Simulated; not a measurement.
# Li2N2O6, PBEsol: a self-consistent calculation at fixed positions

Program: an electronic-structure code (development build), plane waves with its own PAW datasets. The cell is strained, with displaced atoms. It was generated, and needn't be a real material.

## Input

Lengths are in Å, energies in eV and positions fractional. Keys for the starting density, mixing and convergence are left out.

```yaml
crystal:
  lattice:
    - [1.789282, -4.178909, -0.095609]
    - [0.11671, 2.469038, -3.777895]
    - [5.659825, 0.117043, -0.09471]
  atoms:
    - { symbol: Li, position: [0.020259, 0.002206, 0.987385] }
    - { symbol: Li, position: [0.013514, 0.520795, 0.515036] }
    - { symbol: "N", position: [0.51047, 0.758256, 0.719229] }
    - { symbol: "N", position: [0.48581, 0.272993, 0.248536] }
    - { symbol: O, position: [0.98688, 0.75386, 0.742076] }
    - { symbol: O, position: [0.485701, 0.20573, 0.764937] }
    - { symbol: O, position: [0.9848, 0.235915, 0.755186] }
    - { symbol: O, position: [0.039623, 0.250648, 0.25481] }
    - { symbol: O, position: [0.498552, 0.772723, 0.225075] }
    - { symbol: O, position: [0.012375, 0.761734, 0.235371] }
kpoints:
  mp_grid: { grid: [5, 5, 4], shift: [0.5, 0.5, 0.0] }
magnetization:
  spin_polarized: false
scf:
  occupations: { method: gaussian, width: 0.0414 }
  lower_state_search: "off"
hamiltonian:
  pseudopotentials: { kind: paw }
  xc: pbesol
basis:
  ecutwfc: 420
```

## Result

- Free energy: -4497.0671 eV per cell, -449.7067 eV per atom (its zero depends on the PAW datasets)
- Energy extrapolated to zero smearing: -4497.0636 eV per cell
- Valence electrons: 52
- k-points at the start of the run: 51
- Spin: not polarised

Electrons near each atom are the smooth valence density's integral over a sphere (radii in Å: Li 1.40, N 1.02, O 0.95). The spheres may overlap, only waves up to 11 Å⁻¹ are summed, and the values aren't ionic charges.

| Atom | Electrons |
|---|---|
| Li 1 | 6.19 |
| Li 2 | 5.56 |
| N 3 | 3.94 |
| N 4 | 3.96 |
| O 5 | 5.26 |
| O 6 | 5.24 |
| O 7 | 5.26 |
| O 8 | 5.21 |
| O 9 | 5.22 |
| O 10 | 5.26 |

Long-wave Fourier components of the smooth valence density, as its integral over the cell times exp(-iG·r), in electrons:

| h k l | d, Å | Re | Im |
|---|---|---|---|
| 0 0 1 | 5.038 | 0.81 | 0.44 |
| 1 0 1 | 3.849 | -2.89 | 0.41 |
| 0 1 0 | 3.813 | 2.61 | 0.47 |
| 1 -1 0 | 3.808 | 0.88 | -0.37 |
| 1 0 0 | 3.565 | 6.55 | -1.66 |
| 0 1 1 | 3.559 | 6.67 | 0.96 |
| 1 -1 1 | 3.390 | 6.12 | -2.27 |
| 1 -1 -1 | 2.777 | 1.30 | 0.73 |
| 1 0 2 | 2.720 | 1.12 | 1.54 |
| 0 1 -1 | 2.698 | 1.65 | -1.59 |
| 0 0 2 | 2.519 | -22.8 | -2.04 |
| 0 1 2 | 2.441 | 2.28 | 0.97 |
| 1 0 -1 | 2.435 | 1.56 | -0.63 |
| 1 -1 2 | 2.332 | 0.55 | 0.62 |

This state isn't known to be the ground state.
